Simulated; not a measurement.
# F12Ga2Ba, r2SCAN: a self-consistent calculation at fixed positions

Program: an electronic-structure code (development build), plane waves with its own PAW datasets. The cell is a known structure type with other elements put in, then strained and with its atoms displaced. It was generated, and needn't be a real material.

## Input

Lengths are in Å, energies in eV and positions fractional. Keys for the starting density, mixing and convergence are left out.

```yaml
crystal:
  lattice:
    - [4.896295, -0.001393, 0.102386]
    - [-2.270539, 4.509712, -0.035628]
    - [-1.373048, -3.168145, 7.348825]
  atoms:
    - { symbol: F, position: [0.297377, 0.856496, 0.511622] }
    - { symbol: Ga, position: [0.92073, 0.626408, 0.402633] }
    - { symbol: Ga, position: [0.587206, 0.261295, 0.898218] }
    - { symbol: F, position: [0.154393, 0.005238, 0.772672] }
    - { symbol: F, position: [0.802963, 0.862919, 0.512106] }
    - { symbol: F, position: [0.480596, 0.514031, 0.021188] }
    - { symbol: F, position: [0.633035, 0.468923, 0.785906] }
    - { symbol: F, position: [0.667905, 0.016488, 0.770586] }
    - { symbol: F, position: [0.987775, 0.376105, 0.275604] }
    - { symbol: F, position: [0.493769, 0.378369, 0.266766] }
    - { symbol: F, position: [0.52277, 0.043627, 0.024835] }
    - { symbol: F, position: [0.949232, 0.83487, 0.276644] }
    - { symbol: F, position: [0.991769, 0.508101, 0.021511] }
    - { symbol: Ba, position: [0.984446, 0.992845, 0.993667] }
    - { symbol: F, position: [0.84201, 0.391646, 0.514411] }
kpoints:
  mp_grid: { grid: [4, 4, 3], shift: [0.0, 0.0, 0.5] }
magnetization:
  spin_polarized: false
scf:
  occupations: { method: gaussian, width: 0.1627 }
  lower_state_search: "off"
hamiltonian:
  pseudopotentials: { kind: paw }
  xc: r2scan
basis:
  ecutwfc: 500
```

## Result

- Free energy: -23245.8552 eV per cell, -1549.7237 eV per atom (its zero depends on the PAW datasets)
- Energy extrapolated to zero smearing: -23245.7352 eV per cell
- Valence electrons: 120
- k-points at the start of the run: 26
- Spin: not polarised

Electrons near each atom are the smooth valence density's integral over a sphere (radii in Å: F 0.96, Ga 1.40, Ba 1.40). The spheres may overlap, only waves up to 11 Å⁻¹ are summed, and the values aren't ionic charges.

| Atom | Electrons |
|---|---|
| F 1 | 6.79 |
| Ga 2 | 18.04 |
| Ga 3 | 17.68 |
| F 4 | 6.79 |
| F 5 | 6.70 |
| F 6 | 6.80 |
| F 7 | 6.96 |
| F 8 | 6.87 |
| F 9 | 6.84 |
| F 10 | 6.66 |
| F 11 | 6.88 |
| F 12 | 6.78 |
| F 13 | 6.85 |
| Ba 14 | 7.70 |
| F 15 | 6.74 |

Long-wave Fourier components of the smooth valence density, as its integral over the cell times exp(-iG·r), in electrons:

| h k l | d, Å | Re | Im |
|---|---|---|---|
| 0 0 1 | 7.384 | 8.15 | -0.74 |
| 0 1 -1 | 4.434 | -6.06 | -37.8 |
| 1 0 -1 | 4.240 | -17.2 | 15.2 |
| 1 -1 0 | 4.221 | -6.44 | -30.2 |
| 0 1 0 | 4.148 | -5.31 | -3.26 |
| 1 0 0 | 4.142 | 5.24 | 23.2 |
| 1 -1 1 | 3.784 | 4.26 | 0.04 |
| 0 0 2 | 3.692 | 11.9 | 22.1 |
| 1 -1 -1 | 3.556 | 2.22 | 3.58 |
| 0 1 -2 | 3.530 | -6.21 | 15.2 |
| 1 0 -2 | 3.340 | 11.0 | -0.03 |
| 1 0 1 | 3.200 | -22.8 | -19.4 |
| 0 1 1 | 3.130 | 8.44 | -3.44 |
| 1 -1 2 | 2.884 | 2.63 | -0.32 |

This state isn't known to be the ground state.
